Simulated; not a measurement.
# NiScC2, PBE0: a self-consistent calculation at fixed positions

Program: an electronic-structure code (development build), plane waves with its own PAW datasets. The cell is a known structure type with other elements put in, at an estimated volume. It was generated, and needn't be a real material.

## Input

Lengths are in Å, energies in eV and positions fractional. Keys for the starting density, mixing and convergence are left out.

```yaml
crystal:
  lattice:
    - [-3.38969891, 0.0, 0.0]
    - [0.0, -2.15385093, 2.88748567]
    - [0.0, 2.15385093, 2.88748567]
  atoms:
    - { symbol: Ni, position: [0.5, 0.612, 0.612], spin: 2.0 }
    - { symbol: Sc, position: [0.0, 0.0, 0.0] }
    - { symbol: C, position: [0.5, 0.149, 0.455] }
    - { symbol: C, position: [0.5, 0.455, 0.149] }
kpoints:
  mp_grid: { grid: [3, 3, 3], shift: [0, 0, 0] }
magnetization:
  spin_polarized: true
scf:
  occupations: { method: cold, width: 0.0766 }
  lower_state_search: full
hamiltonian:
  pseudopotentials: { kind: paw }
  xc: pbe0
basis:
  ecutwfc: 420
```

## Result

The hybrid ran on the mesh above. Its free energy and density were then corrected to a 5×5×5 mesh, by adding the change that a PBE run showed between the two meshes.

- Free energy: -8477.3140 eV per cell, -2119.3285 eV per atom (its zero depends on the PAW datasets)
- Valence electrons: 37
- Spin: collinear
- Total spin moment of the cell: about 0.0 μB

Electrons near each atom are the smooth valence density's integral over a sphere (radii in Å: Ni 1.38, Sc 1.40, C 1.06). The spheres may overlap, only waves up to 11 Å⁻¹ are summed, and the values aren't ionic charges. The spin moments are the program's own, from other spheres that don't overlap.

| Atom | Electrons | Spin moment, μB |
|---|---|---|
| Ni 1 | 19.02 | 0.01 |
| Sc 2 | 9.51 | 0.01 |
| C 3 | 4.48 | 0.00 |
| C 4 | 4.48 | 0.00 |

Long-wave Fourier components of the smooth valence density, as its integral over the cell times exp(-iG·r), in electrons:

| h k l | d, Å | Re | Im |
|---|---|---|---|
| 0 0 1 | 3.453 | -5.07 | 6.54 |
| 0 1 0 | 3.453 | -5.07 | 6.54 |
| 1 0 0 | 3.390 | -12.8 | 0.00 |
| 0 1 1 | 2.888 | 4.56 | -10.5 |
| 1 0 1 | 2.419 | 14.9 | -5.88 |
| 1 0 -1 | 2.419 | 14.9 | 5.88 |
| 1 1 0 | 2.419 | 14.9 | -5.88 |
| 1 -1 0 | 2.419 | 14.9 | 5.88 |
| 1 1 1 | 2.198 | 5.09 | 9.30 |
| 1 -1 -1 | 2.198 | 5.09 | -9.30 |
| 0 1 -1 | 2.154 | 14.5 | 0.00 |
| 1 1 -1 | 1.818 | -5.46 | 0.00 |
| 1 -1 1 | 1.818 | -5.46 | 0.00 |
| 0 1 2 | 1.758 | 8.86 | 8.56 |

This state isn't known to be the ground state.
